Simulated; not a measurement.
# PtK2Cl6, r2SCAN: a self-consistent calculation at fixed positions

Program: an electronic-structure code (development build), plane waves with its own PAW datasets. The cell is strained, with displaced atoms. It was generated, and needn't be a real material.

## Input

Lengths are in Å, energies in eV and positions fractional. Keys for the starting density, mixing and convergence are left out.

```yaml
crystal:
  lattice:
    - [-0.003878, 4.73721, 4.741424]
    - [4.747419, -0.008139, 4.745685]
    - [4.731908, 4.725961, 0.007371]
  atoms:
    - { symbol: Pt, position: [0.017908, 0.998265, 0.998949] }
    - { symbol: K, position: [0.262953, 0.246457, 0.258828] }
    - { symbol: K, position: [0.757378, 0.754165, 0.751172] }
    - { symbol: Cl, position: [0.766091, 0.215823, 0.227008] }
    - { symbol: Cl, position: [0.244578, 0.773563, 0.240816] }
    - { symbol: Cl, position: [0.232416, 0.758087, 0.739595] }
    - { symbol: Cl, position: [0.74542, 0.239561, 0.769951] }
    - { symbol: Cl, position: [0.248119, 0.238693, 0.749986] }
    - { symbol: Cl, position: [0.753091, 0.773792, 0.241985] }
kpoints:
  mp_grid: { grid: [4, 4, 4], shift: [0.5, 0.0, 0.0] }
magnetization:
  spin_polarized: false
scf:
  occupations: { method: fermi_dirac }
  lower_state_search: "off"
hamiltonian:
  pseudopotentials: { kind: paw }
  xc: r2scan
basis:
  ecutwfc: 500
```

## Result

- Free energy: -22135.0934 eV per cell, -2459.4548 eV per atom (its zero depends on the PAW datasets)
- Energy extrapolated to zero smearing: -22135.0934 eV per cell
- Valence electrons: 78
- k-points at the start of the run: 32
- Spin: not polarised

Electrons near each atom are the smooth valence density's integral over a sphere (radii in Å: Pt 1.40, K 1.40, Cl 1.28). The spheres may overlap, only waves up to 11 Å⁻¹ are summed, and the values aren't ionic charges.

| Atom | Electrons |
|---|---|
| Pt 1 | 17.48 |
| K 2 | 7.81 |
| K 3 | 7.81 |
| Cl 4 | 6.45 |
| Cl 5 | 6.34 |
| Cl 6 | 6.26 |
| Cl 7 | 6.24 |
| Cl 8 | 6.33 |
| Cl 9 | 6.27 |

Long-wave Fourier components of the smooth valence density, as the integral over the cell of the density times exp(-iG·r), in electrons:

| h k l | d, Å | Re | Im |
|---|---|---|---|
| 0 1 0 | 5.483 | 19.4 | 0.21 |
| 1 0 0 | 5.476 | 16.2 | -1.64 |
| 1 1 1 | 5.470 | 17.0 | -1.22 |
| 0 0 1 | 5.459 | 16.5 | 0.18 |
| 0 1 1 | 4.742 | 11.5 | -2.20 |
| 1 1 0 | 4.740 | 11.2 | 0.71 |
| 1 0 1 | 4.736 | 11.2 | 1.19 |
| 1 -1 0 | 3.358 | 14.7 | -1.85 |
| 1 2 1 | 3.356 | 15.0 | -4.47 |
| 2 1 1 | 3.351 | 14.0 | -2.41 |
| 0 1 -1 | 3.349 | 14.7 | 0.77 |
| 1 0 -1 | 3.348 | 14.5 | -0.21 |
| 1 1 2 | 3.344 | 14.8 | -4.15 |
| 0 2 1 | 2.864 | 10.2 | -0.42 |

This state isn't known to be the ground state.
